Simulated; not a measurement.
# Na2N4P2, PBE: a self-consistent calculation at fixed positions

Program: an electronic-structure code (development build), plane waves with its own PAW datasets. The cell is strained, with displaced atoms. It was generated, and needn't be a real material.

## Input

Lengths are in Å, energies in eV and positions fractional. Keys for the starting density, mixing and convergence are left out.

```yaml
crystal:
  lattice:
    - [-2.505731, 2.498161, 3.466807]
    - [2.532832, -2.509141, 3.493951]
    - [2.484083, 2.487494, -3.474634]
  atoms:
    - { symbol: Na, position: [0.497212, 0.498943, 0.998316] }
    - { symbol: Na, position: [0.246917, 0.748015, 0.500854] }
    - { symbol: "N", position: [0.381102, 0.261337, 0.378947] }
    - { symbol: "N", position: [0.745199, 0.130235, 0.131868] }
    - { symbol: "N", position: [0.879082, 0.0013, 0.631006] }
    - { symbol: "N", position: [0.998125, 0.626769, 0.869792] }
    - { symbol: P, position: [0.989207, 0.99832, 0.99112] }
    - { symbol: P, position: [0.75631, 0.24558, 0.498502] }
kpoints:
  mp_grid: { grid: [5, 5, 5], shift: [0.0, 0.5, 0.0] }
magnetization:
  spin_polarized: false
scf:
  occupations: { method: fermi_dirac }
  lower_state_search: "off"
hamiltonian:
  pseudopotentials: { kind: paw }
  xc: pbe
basis:
  ecutwfc: 420
```

## Result

- Free energy: -6024.8450 eV per cell, -753.1056 eV per atom (its zero depends on the PAW datasets)
- Energy extrapolated to zero smearing: -6024.8450 eV per cell
- Valence electrons: 48
- k-points at the start of the run: 63
- Spin: not polarised

Electrons near each atom are the smooth valence density's integral over a sphere (radii in Å: Na 1.40, N 1.02, P 1.39). The spheres may overlap, only waves up to 11 Å⁻¹ are summed, and the values aren't ionic charges.

| Atom | Electrons |
|---|---|
| Na 1 | 8.46 |
| Na 2 | 8.46 |
| N 3 | 5.24 |
| N 4 | 5.38 |
| N 5 | 5.39 |
| N 6 | 5.31 |
| P 7 | 7.48 |
| P 8 | 7.74 |

Long-wave Fourier components of the smooth valence density, as the integral over the cell of the density times exp(-iG·r), in electrons:

| h k l | d, Å | Re | Im |
|---|---|---|---|
| 0 1 0 | 4.085 | -1.05 | 0.52 |
| 0 1 -1 | 4.059 | -0.14 | -0.91 |
| 1 0 -1 | 4.055 | -1.17 | 0.28 |
| 1 0 0 | 4.047 | -0.61 | -0.56 |
| 1 -1 0 | 3.552 | 0.04 | 0.07 |
| 0 0 1 | 3.521 | -0.19 | 0.35 |
| 1 1 -1 | 3.480 | -0.35 | -0.08 |
| 1 -1 -1 | 2.508 | 8.06 | -0.33 |
| 0 2 -1 | 2.495 | 13.7 | -8.46 |
| 1 -1 1 | 2.493 | 8.25 | 0.37 |
| 1 1 0 | 2.479 | 14.4 | 8.96 |
| 2 0 -1 | 2.476 | 14.1 | -8.13 |
| 1 1 -2 | 2.471 | 13.9 | 8.02 |
| 1 -2 0 | 2.145 | -4.35 | 10.8 |

This state isn't known to be the ground state.
